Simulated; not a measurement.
# S4Cl4Nb2, BLYP: a self-consistent calculation at fixed positions

Program: an electronic-structure code (development build), plane waves with its own PAW datasets. The cell matches entry 1540014 of the Crystallography Open Database, at 0.987 times its volume per atom.

## Input

Lengths are in Å, energies in eV and positions fractional. Keys for the starting density, mixing and convergence are left out.

```yaml
crystal:
  lattice:
    - [-0.37682527, 5.53206059, 3.11392338]
    - [5.89695856, 0.0, 3.11392338]
    - [6.27378383, 5.53206059, 0.0]
  atoms:
    - { symbol: S, position: [0.856, 0.182, 0.144] }
    - { symbol: S, position: [0.144, 0.818, 0.856] }
    - { symbol: Cl, position: [0.431, 0.249, 0.985] }
    - { symbol: Cl, position: [0.985, 0.335, 0.431] }
    - { symbol: Cl, position: [0.569, 0.751, 0.015] }
    - { symbol: Cl, position: [0.015, 0.665, 0.569] }
    - { symbol: Nb, position: [0.13, 0.87, 0.13] }
    - { symbol: Nb, position: [0.87, 0.13, 0.87] }
    - { symbol: S, position: [0.657, 0.803, 0.343] }
    - { symbol: S, position: [0.343, 0.197, 0.657] }
kpoints:
  mp_grid: { grid: [4, 4, 4], shift: [0.5, 0.0, 0.5] }
magnetization:
  spin_polarized: false
scf:
  occupations: { method: fermi_dirac }
  lower_state_search: "off"
hamiltonian:
  pseudopotentials: { kind: paw }
  xc: blyp
basis:
  ecutwfc: 420
```

## Result

- Free energy: -17104.8831 eV per cell, -1710.4883 eV per atom (its zero depends on the PAW datasets)
- Energy extrapolated to zero smearing: -17104.8828 eV per cell
- Valence electrons: 78
- k-points at the start of the run: 22
- Spin: not polarised

Electrons near each atom are the smooth valence density's integral over a sphere (radii in Å: S 1.32, Cl 1.28, Nb 1.40). The spheres may overlap, only waves up to 11 Å⁻¹ are summed, and the values aren't ionic charges.

| Atom | Electrons |
|---|---|
| S 1 | 5.54 |
| S 2 | 5.54 |
| Cl 3 | 6.26 |
| Cl 4 | 6.26 |
| Cl 5 | 6.26 |
| Cl 6 | 6.26 |
| Nb 7 | 11.42 |
| Nb 8 | 11.42 |
| S 9 | 5.56 |
| S 10 | 5.56 |

Long-wave Fourier components of the smooth valence density, as its integral over the cell times exp(-iG·r), in electrons:

| h k l | d, Å | Re | Im |
|---|---|---|---|
| 0 1 1 | 6.228 | 25.5 | 0.00 |
| 1 0 1 | 5.532 | -2.50 | 0.00 |
| 1 0 0 | 5.178 | 15.3 | 0.00 |
| 0 0 1 | 5.178 | 15.3 | 0.00 |
| 1 1 1 | 4.795 | 14.4 | 0.00 |
| 0 1 0 | 4.795 | 14.4 | 0.00 |
| 1 1 2 | 4.136 | -1.41 | 0.00 |
| 1 -1 0 | 4.136 | -1.41 | 0.00 |
| 0 1 2 | 3.478 | 2.55 | 0.00 |
| 1 -1 -1 | 3.478 | 2.55 | 0.00 |
| 1 2 2 | 3.143 | 8.23 | 0.00 |
| 0 2 1 | 3.143 | 8.23 | 0.00 |
| 2 0 1 | 3.121 | -11.9 | 0.00 |
| 1 0 2 | 3.121 | -11.9 | 0.00 |

This state isn't known to be the ground state.
